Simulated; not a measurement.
# Ce4As4, PBE: a self-consistent calculation at fixed positions

Program: an electronic-structure code (development build), plane waves with its own PAW datasets. The cell is a slab in vacuum. It was generated, and needn't be a real material.

## Input

Lengths are in Å, energies in eV and positions fractional. Keys for the starting density, mixing and convergence are left out.

```yaml
crystal:
  lattice:
    - [6.236102, 0.0, 0.0]
    - [-0.2699, 4.256269, 0.0]
    - [0.0, 0.0, 23.56600195]
  atoms:
    - { symbol: Ce, position: [0.274903, 0.259812, 0.3606891] }
    - { symbol: Ce, position: [0.813137, 0.781333, 0.45669735] }
    - { symbol: Ce, position: [0.298762, 0.35089, 0.53584904] }
    - { symbol: Ce, position: [0.844776, 0.856826, 0.62477331] }
    - { symbol: As, position: [0.748346, 0.309949, 0.36563849] }
    - { symbol: As, position: [0.295199, 0.771711, 0.44350316] }
    - { symbol: As, position: [0.849909, 0.333682, 0.55043765] }
    - { symbol: As, position: [0.281883, 0.817853, 0.6393109] }
kpoints:
  mp_grid: { grid: [3, 4, 1], shift: [0.5, 0.5, 0.0] }
magnetization:
  spin_polarized: false
scf:
  occupations: { method: fermi_dirac }
  lower_state_search: "off"
hamiltonian:
  pseudopotentials: { kind: paw }
  xc: pbe
efield:
  axis: 3
  dipole_correction: true
  amplitude: 0.284
basis:
  ecutwfc: 420
```

## Result

- Free energy: -45733.1796 eV per cell, -5716.6474 eV per atom (its zero depends on the PAW datasets)
- Energy extrapolated to zero smearing: -45732.6716 eV per cell
- Valence electrons: 108
- k-points at the start of the run: 6
- Spin: not polarised

Electrons near each atom are the smooth valence density's integral over a sphere (radii in Å: Ce 1.40, As 1.40). The spheres may overlap, only waves up to 11 Å⁻¹ are summed, and the values aren't ionic charges.

| Atom | Electrons |
|---|---|
| Ce 1 | 9.31 |
| Ce 2 | 9.28 |
| Ce 3 | 9.28 |
| Ce 4 | 9.39 |
| As 5 | 13.98 |
| As 6 | 14.21 |
| As 7 | 14.32 |
| As 8 | 13.94 |

Long-wave Fourier components of the smooth valence density, as its integral over the cell times exp(-iG·r), in electrons:

| h k l | d, Å | Re | Im |
|---|---|---|---|
| 0 0 1 | 23.566 | -86.3 | -1.56 |
| 0 0 2 | 11.783 | 36.2 | 1.82 |
| 0 0 3 | 7.855 | 9.88 | -0.82 |
| 1 0 0 | 6.224 | 5.87 | -3.53 |
| 1 0 1 | 6.017 | -0.74 | 7.01 |
| 1 0 -1 | 6.017 | -10.5 | -2.79 |
| 0 0 4 | 5.891 | -27.5 | -0.35 |
| 1 0 2 | 5.503 | 1.06 | -7.26 |
| 1 0 -2 | 5.503 | 8.58 | 8.53 |
| 1 0 3 | 4.878 | -7.65 | 6.46 |
| 1 0 -3 | 4.878 | 1.24 | -10.0 |
| 0 0 5 | 4.713 | 16.5 | 0.91 |
| 1 0 4 | 4.279 | 15.9 | -6.54 |
| 1 0 -4 | 4.279 | -13.9 | 6.80 |

This state isn't known to be the ground state.
